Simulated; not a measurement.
# K4HgGe2, PBE: a self-consistent calculation at fixed positions

Program: an electronic-structure code (development build), plane waves with its own PAW datasets. The cell is a known structure type with other elements put in, then strained and with its atoms displaced. It was generated, and needn't be a real material.

## Input

Lengths are in Å, energies in eV and positions fractional. Keys for the starting density, mixing and convergence are left out.

```yaml
crystal:
  lattice:
    - [2.873694, 4.921679, -0.020687]
    - [-2.846802, 4.906153, -0.030838]
    - [0.007133, -3.323111, 9.119495]
  atoms:
    - { symbol: K, position: [0.382856, 0.365652, 0.171601] }
    - { symbol: K, position: [0.625521, 0.571138, 0.840902] }
    - { symbol: Hg, position: [0.052285, 0.994311, 0.989127] }
    - { symbol: Ge, position: [0.107417, 0.117033, 0.291897] }
    - { symbol: Ge, position: [0.863287, 0.96916, 0.728678] }
    - { symbol: K, position: [0.192359, 0.227067, 0.647734] }
    - { symbol: K, position: [0.802819, 0.799499, 0.358084] }
kpoints:
  mp_grid: { grid: [4, 4, 2], shift: [0.5, 0.5, 0.0] }
magnetization:
  spin_polarized: false
scf:
  occupations: { method: fermi_dirac, width: 0.0107 }
  lower_state_search: "off"
hamiltonian:
  pseudopotentials: { kind: paw }
  xc: pbe
basis:
  ecutwfc: 420
```

## Result

- Free energy: -28553.9931 eV per cell, -4079.1419 eV per atom (its zero depends on the PAW datasets)
- Energy extrapolated to zero smearing: -28553.9920 eV per cell
- Valence electrons: 84
- k-points at the start of the run: 16
- Spin: not polarised

Electrons near each atom are the smooth valence density's integral over a sphere (radii in Å: K 1.40, Hg 1.40, Ge 1.40). The spheres may overlap, only waves up to 11 Å⁻¹ are summed, and the values aren't ionic charges.

| Atom | Electrons |
|---|---|
| K 1 | 7.86 |
| K 2 | 7.88 |
| Hg 3 | 18.68 |
| Ge 4 | 12.69 |
| Ge 5 | 12.86 |
| K 6 | 7.87 |
| K 7 | 7.85 |

Long-wave Fourier components of the smooth valence density, as its integral over the cell times exp(-iG·r), in electrons:

| h k l | d, Å | Re | Im |
|---|---|---|---|
| 0 0 1 | 9.102 | 11.8 | 1.49 |
| 1 0 0 | 4.874 | 27.7 | -3.44 |
| 0 1 0 | 4.846 | 29.6 | -7.59 |
| 1 1 -1 | 4.845 | 26.9 | -10.5 |
| 1 0 -1 | 4.662 | 17.9 | -4.72 |
| 0 1 -1 | 4.651 | 11.7 | -0.65 |
| 1 1 0 | 4.608 | 14.2 | -4.95 |
| 0 0 2 | 4.551 | -15.4 | 5.61 |
| 1 1 -2 | 4.008 | -3.48 | -8.74 |
| 1 0 1 | 4.006 | -9.10 | -3.67 |
| 0 1 1 | 3.982 | -1.47 | 3.54 |
| 0 1 -2 | 3.676 | 14.0 | 4.02 |
| 1 0 -2 | 3.674 | 14.3 | -9.80 |
| 1 1 1 | 3.634 | 15.2 | 2.34 |

This state isn't known to be the ground state.
